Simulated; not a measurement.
# Tb6Bi6, PBE: a self-consistent calculation at fixed positions

Program: an electronic-structure code (development build), plane waves with its own PAW datasets. The cell is a known structure type with other elements put in, then strained and with its atoms displaced. It was generated, and needn't be a real material.

## Input

Lengths are in Å, energies in eV and positions fractional. Keys for the starting density, mixing and convergence are left out.

```yaml
crystal:
  lattice:
    - [4.131445, 0.023497, -0.187612]
    - [2.032925, -5.698391, -0.130201]
    - [0.696614, -0.096816, -14.506776]
  atoms:
    - { symbol: Tb, position: [0.098214, 0.850637, 0.895288] }
    - { symbol: Tb, position: [0.936256, 0.110345, 0.395693] }
    - { symbol: Tb, position: [0.913475, 0.151653, 0.102803] }
    - { symbol: Tb, position: [0.007363, 0.87908, 0.610591] }
    - { symbol: Tb, position: [0.367012, 0.202738, 0.748253] }
    - { symbol: Tb, position: [0.588882, 0.796304, 0.255132] }
    - { symbol: Bi, position: [0.696031, 0.619796, 0.745673] }
    - { symbol: Bi, position: [0.323431, 0.361097, 0.246394] }
    - { symbol: Bi, position: [0.636993, 0.716802, 0.450889] }
    - { symbol: Bi, position: [0.383309, 0.265083, 0.954634] }
    - { symbol: Bi, position: [0.437523, 0.270747, 0.552421] }
    - { symbol: Bi, position: [0.691587, 0.710075, 0.04737] }
kpoints:
  mp_grid: { grid: [5, 3, 2], shift: [0.5, 0.0, 0.5] }
magnetization:
  spin_polarized: false
scf:
  occupations: { method: fermi_dirac }
  lower_state_search: "off"
hamiltonian:
  pseudopotentials: { kind: paw }
  xc: pbe
basis:
  ecutwfc: 420
```

## Result

- Free energy: -134016.9644 eV per cell, -11168.0804 eV per atom (its zero depends on the PAW datasets)
- Energy extrapolated to zero smearing: -134014.6080 eV per cell
- Valence electrons: 204
- k-points at the start of the run: 15
- Spin: not polarised

Electrons near each atom are the smooth valence density's integral over a sphere (radii in Å: Tb 1.40, Bi 1.40). The spheres may overlap, only waves up to 11 Å⁻¹ are summed, and the values aren't ionic charges.

| Atom | Electrons |
|---|---|
| Tb 1 | 16.94 |
| Tb 2 | 16.97 |
| Tb 3 | 16.96 |
| Tb 4 | 16.99 |
| Tb 5 | 17.00 |
| Tb 6 | 16.98 |
| Bi 7 | 13.04 |
| Bi 8 | 13.02 |
| Bi 9 | 13.02 |
| Bi 10 | 13.03 |
| Bi 11 | 13.07 |
| Bi 12 | 13.01 |

Long-wave Fourier components of the smooth valence density, as its integral over the cell times exp(-iG·r), in electrons:

| h k l | d, Å | Re | Im |
|---|---|---|---|
| 0 0 1 | 14.459 | -0.10 | 0.86 |
| 0 0 2 | 7.230 | -0.70 | -1.51 |
| 0 1 0 | 5.709 | 26.9 | -0.84 |
| 0 1 1 | 5.336 | -5.66 | -1.62 |
| 0 1 -1 | 5.285 | -2.29 | -1.58 |
| 0 0 3 | 4.820 | 5.59 | -0.93 |
| 0 1 2 | 4.511 | 3.73 | 1.91 |
| 0 1 -2 | 4.451 | 16.1 | -2.35 |
| 1 0 0 | 3.889 | -6.32 | 7.96 |
| 1 1 0 | 3.858 | -4.53 | 4.70 |
| 1 0 1 | 3.836 | 22.4 | -3.66 |
| 1 1 1 | 3.816 | -22.8 | -4.86 |
| 0 1 3 | 3.708 | -14.4 | 3.42 |
| 1 0 -1 | 3.679 | -17.1 | -8.21 |

This state isn't known to be the ground state.
